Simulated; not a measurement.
# Sn2Er2Au2Ge, r2SCAN: a self-consistent calculation at fixed positions

Program: an electronic-structure code (development build), plane waves with its own PAW datasets. The cell is a crystal's, with a point defect. It was generated, and needn't be a real material.

## Input

Lengths are in Å, energies in eV and positions fractional. Keys for the starting density, mixing and convergence are left out.

```yaml
crystal:
  lattice:
    - [-3.485721, 6.753585, 3.117034]
    - [3.588853, -0.164801, 3.549767]
    - [3.53699, 3.458897, -0.112939]
  atoms:
    - { symbol: Sn, position: [0.002834, 0.990627, 0.973321] }
    - { symbol: Sn, position: [0.499708, 0.525084, 0.993231] }
    - { symbol: Er, position: [0.223902, 0.719355, 0.550069] }
    - { symbol: Er, position: [0.74381, 0.242943, 0.46971] }
    - { symbol: Au, position: [0.13021, 0.357411, 0.257059] }
    - { symbol: Au, position: [0.620403, 0.858818, 0.263153] }
    - { symbol: Ge, position: [0.910649, 0.57196, 0.690868] }
kpoints:
  mp_grid: { grid: [3, 4, 5], shift: [0.5, 0.5, 0.0] }
magnetization:
  spin_polarized: false
scf:
  occupations: { method: fermi_dirac }
  lower_state_search: standard
hamiltonian:
  pseudopotentials: { kind: paw }
  xc: r2scan
basis:
  ecutwfc: 500
```

## Result

- Free energy: -66903.7141 eV per cell, -9557.6734 eV per atom (its zero depends on the PAW datasets)
- Energy extrapolated to zero smearing: -66903.3477 eV per cell
- Valence electrons: 124
- k-points at the start of the run: 30
- Spin: not polarised

Electrons near each atom are the smooth valence density's integral over a sphere (radii in Å: Sn 1.40, Er 1.40, Au 1.40, Ge 1.40). The spheres may overlap, only waves up to 11 Å⁻¹ are summed, and the values aren't ionic charges.

| Atom | Electrons |
|---|---|
| Sn 1 | 12.23 |
| Sn 2 | 12.18 |
| Er 3 | 20.11 |
| Er 4 | 19.99 |
| Au 5 | 17.94 |
| Au 6 | 17.89 |
| Ge 7 | 13.03 |

Long-wave Fourier components of the smooth valence density, as its integral over the cell times exp(-iG·r), in electrons:

| h k l | d, Å | Re | Im |
|---|---|---|---|
| 1 0 0 | 7.737 | 12.8 | 6.20 |
| 0 1 0 | 4.354 | -12.8 | 6.94 |
| 1 0 1 | 4.273 | -2.94 | 8.46 |
| 0 1 1 | 4.248 | -7.76 | -8.78 |
| 1 -1 0 | 4.205 | -17.0 | 21.0 |
| 0 0 1 | 4.124 | -18.8 | -14.4 |
| 1 1 1 | 3.945 | -9.43 | 14.4 |
| 2 0 0 | 3.869 | -8.07 | -25.3 |
| 1 -1 -1 | 3.536 | 16.2 | 9.94 |
| 1 1 0 | 3.485 | 12.1 | 1.95 |
| 2 0 1 | 3.447 | 12.5 | 8.59 |
| 2 -1 0 | 3.265 | -0.49 | -13.9 |
| 1 0 -1 | 3.224 | -6.69 | -13.6 |
| 2 1 1 | 3.064 | 10.4 | -2.64 |

This state isn't known to be the ground state.
